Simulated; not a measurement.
# Eu2Ge2Be2Se8, r2SCAN: a self-consistent calculation at fixed positions

Program: an electronic-structure code (development build), plane waves with its own PAW datasets. The cell is a known structure type with other elements put in, at an estimated volume. It was generated, and needn't be a real material.

## Input

Lengths are in Å, energies in eV and positions fractional. Keys for the starting density, mixing and convergence are left out.

```yaml
crystal:
  lattice:
    - [-10.27867, 0.0, 0.0]
    - [0.0, -5.094111, 3.219445]
    - [0.0, 5.094111, 3.219445]
  atoms:
    - { symbol: Eu, position: [0.0, 0.0, 0.0] }
    - { symbol: Eu, position: [0.5, 0.0, 0.0] }
    - { symbol: Ge, position: [0.75, 0.72854, 0.29418] }
    - { symbol: Ge, position: [0.25, 0.29418, 0.72854] }
    - { symbol: Be, position: [0.75, 0.38368, 0.72398] }
    - { symbol: Be, position: [0.25, 0.72398, 0.38368] }
    - { symbol: Se, position: [0.92186, 0.52966, 0.07354] }
    - { symbol: Se, position: [0.07814, 0.07354, 0.52966] }
    - { symbol: Se, position: [0.57814, 0.52966, 0.07354] }
    - { symbol: Se, position: [0.42186, 0.07354, 0.52966] }
    - { symbol: Se, position: [0.75, 0.09744, 0.28736] }
    - { symbol: Se, position: [0.25, 0.28736, 0.09744] }
    - { symbol: Se, position: [0.75, 0.80899, 0.68521] }
    - { symbol: Se, position: [0.25, 0.68521, 0.80899] }
kpoints:
  mp_grid: { grid: [2, 4, 4], shift: [0.0, 0.0, 0.0] }
magnetization:
  spin_polarized: false
scf:
  occupations: { method: fermi_dirac }
  lower_state_search: standard
hamiltonian:
  pseudopotentials: { kind: paw }
  xc: r2scan
basis:
  ecutwfc: 500
```

## Result

- Free energy: -70173.9673 eV per cell, -5012.4262 eV per atom (its zero depends on the PAW datasets)
- Energy extrapolated to zero smearing: -70173.8082 eV per cell
- Valence electrons: 194
- k-points at the start of the run: 20 (the crystal's symmetry wasn't imposed)
- Spin: not polarised

Electrons near each atom are the smooth valence density's integral over a sphere (radii in Å: Eu 1.40, Ge 1.40, Be 1.31, Se 1.40). The spheres may overlap, only waves up to 11 Å⁻¹ are summed, and the values aren't ionic charges.

| Atom | Electrons |
|---|---|
| Eu 1 | 14.73 |
| Eu 2 | 14.73 |
| Ge 3 | 13.71 |
| Ge 4 | 13.71 |
| Be 5 | 1.27 |
| Be 6 | 1.27 |
| Se 7 | 15.19 |
| Se 8 | 15.20 |
| Se 9 | 15.20 |
| Se 10 | 15.19 |
| Se 11 | 15.25 |
| Se 12 | 15.25 |
| Se 13 | 15.25 |
| Se 14 | 15.25 |

Long-wave Fourier components of the smooth valence density, as its integral over the cell times exp(-iG·r), in electrons:

| h k l | d, Å | Re | Im |
|---|---|---|---|
| 0 0 1 | 5.443 | 26.7 | -2.32 |
| 0 1 0 | 5.443 | 26.7 | -2.32 |
| 2 0 0 | 5.139 | -23.9 | 0.01 |
| 0 1 -1 | 5.094 | -19.6 | 0.00 |
| 1 0 1 | 4.810 | 34.8 | -1.49 |
| 1 0 -1 | 4.810 | -34.8 | -1.50 |
| 1 1 0 | 4.810 | -34.8 | 1.49 |
| 1 -1 0 | 4.810 | 34.8 | 1.50 |
| 1 1 -1 | 4.564 | 8.34 | 0.00 |
| 1 -1 1 | 4.564 | -8.34 | 0.00 |
| 2 0 1 | 3.737 | 19.8 | -7.87 |
| 2 0 -1 | 3.737 | 19.8 | 7.91 |
| 2 1 0 | 3.737 | 19.8 | -7.87 |
| 2 -1 0 | 3.737 | 19.8 | 7.91 |

This state isn't known to be the ground state.
